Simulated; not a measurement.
# Hg2O6La2, RPBE with spin-orbit coupling: a self-consistent calculation at fixed positions

Program: an electronic-structure code (development build), plane waves with its own PAW datasets. The cell is a known structure type with other elements put in, then strained and with its atoms displaced. It was generated, and needn't be a real material.

## Input

Lengths are in Å, energies in eV and positions fractional. Keys for the starting density, mixing and convergence are left out.

```yaml
crystal:
  lattice:
    - [3.135736, 5.157298, 0.063581]
    - [-3.083027, 5.126867, -0.036525]
    - [0.072297, -3.414032, 5.344355]
  atoms:
    - { symbol: Hg, position: [0.965002, 0.974045, 0.932045] }
    - { symbol: Hg, position: [0.461252, 0.484956, 0.419365] }
    - { symbol: O, position: [0.876949, 0.562308, 0.706259] }
    - { symbol: O, position: [0.291577, 0.847643, 0.703048] }
    - { symbol: O, position: [0.56815, 0.319958, 0.765271] }
    - { symbol: O, position: [0.745876, 0.085558, 0.207232] }
    - { symbol: O, position: [0.077584, 0.384525, 0.207876] }
    - { symbol: O, position: [0.309394, 0.75777, 0.199425] }
    - { symbol: La, position: [0.729096, 0.704681, 0.073325] }
    - { symbol: La, position: [0.213711, 0.224902, 0.54702] }
kpoints:
  mp_grid: { grid: [4, 4, 4], shift: [0.0, 0.0, 0.0] }
magnetization:
  noncollinear: true
  spin_orbit: true
scf:
  occupations: { method: methfessel_paxton, width: 0.0548 }
hamiltonian:
  pseudopotentials: { kind: paw_fr }
  xc: rpbe
total_charge: -1
basis:
  ecutwfc: 420
```

## Result

- Free energy: -43673.4981 eV per cell, -4367.3498 eV per atom (its zero depends on the PAW datasets)
- Energy extrapolated to zero smearing: -43673.4981 eV per cell
- Valence electrons: 99
- k-points at the start of the run: 36
- Spin: spinor wavefunctions, with every site's spin moment under 0.01 μB

Electrons near each atom are the smooth valence density's integral over a sphere (radii in Å: Hg 1.40, O 0.95, La 1.40). The spheres may overlap, only waves up to 11 Å⁻¹ are summed, and the values aren't ionic charges.

| Atom | Electrons |
|---|---|
| Hg 1 | 18.50 |
| Hg 2 | 18.57 |
| O 3 | 5.61 |
| O 4 | 5.53 |
| O 5 | 5.65 |
| O 6 | 5.68 |
| O 7 | 5.66 |
| O 8 | 5.56 |
| La 9 | 8.52 |
| La 10 | 8.43 |

Long-wave Fourier components of the smooth valence density, as its integral over the cell times exp(-iG·r), in electrons:

| h k l | d, Å | Re | Im |
|---|---|---|---|
| 0 0 1 | 5.351 | 2.30 | -2.11 |
| 1 0 0 | 5.117 | 1.04 | -1.68 |
| 0 1 0 | 4.992 | -4.49 | 1.56 |
| 1 1 -1 | 4.890 | -0.87 | 2.96 |
| 0 1 -1 | 4.473 | 25.2 | 3.12 |
| 1 0 -1 | 4.386 | 25.9 | 8.86 |
| 1 1 0 | 4.340 | 22.2 | 4.51 |
| 1 0 1 | 3.258 | 19.0 | 21.5 |
| 0 1 1 | 3.160 | 21.2 | 17.1 |
| 1 1 -2 | 3.156 | 17.4 | -21.4 |
| 1 -1 0 | 3.108 | 19.5 | 1.47 |
| 2 1 -1 | 3.014 | 22.4 | -1.38 |
| 1 2 -1 | 2.989 | 17.7 | -3.02 |
| 0 1 -2 | 2.777 | 0.01 | 0.90 |

A later search on this cell and these settings reached a state 2.9 meV per atom lower, so the state above isn't the ground state.
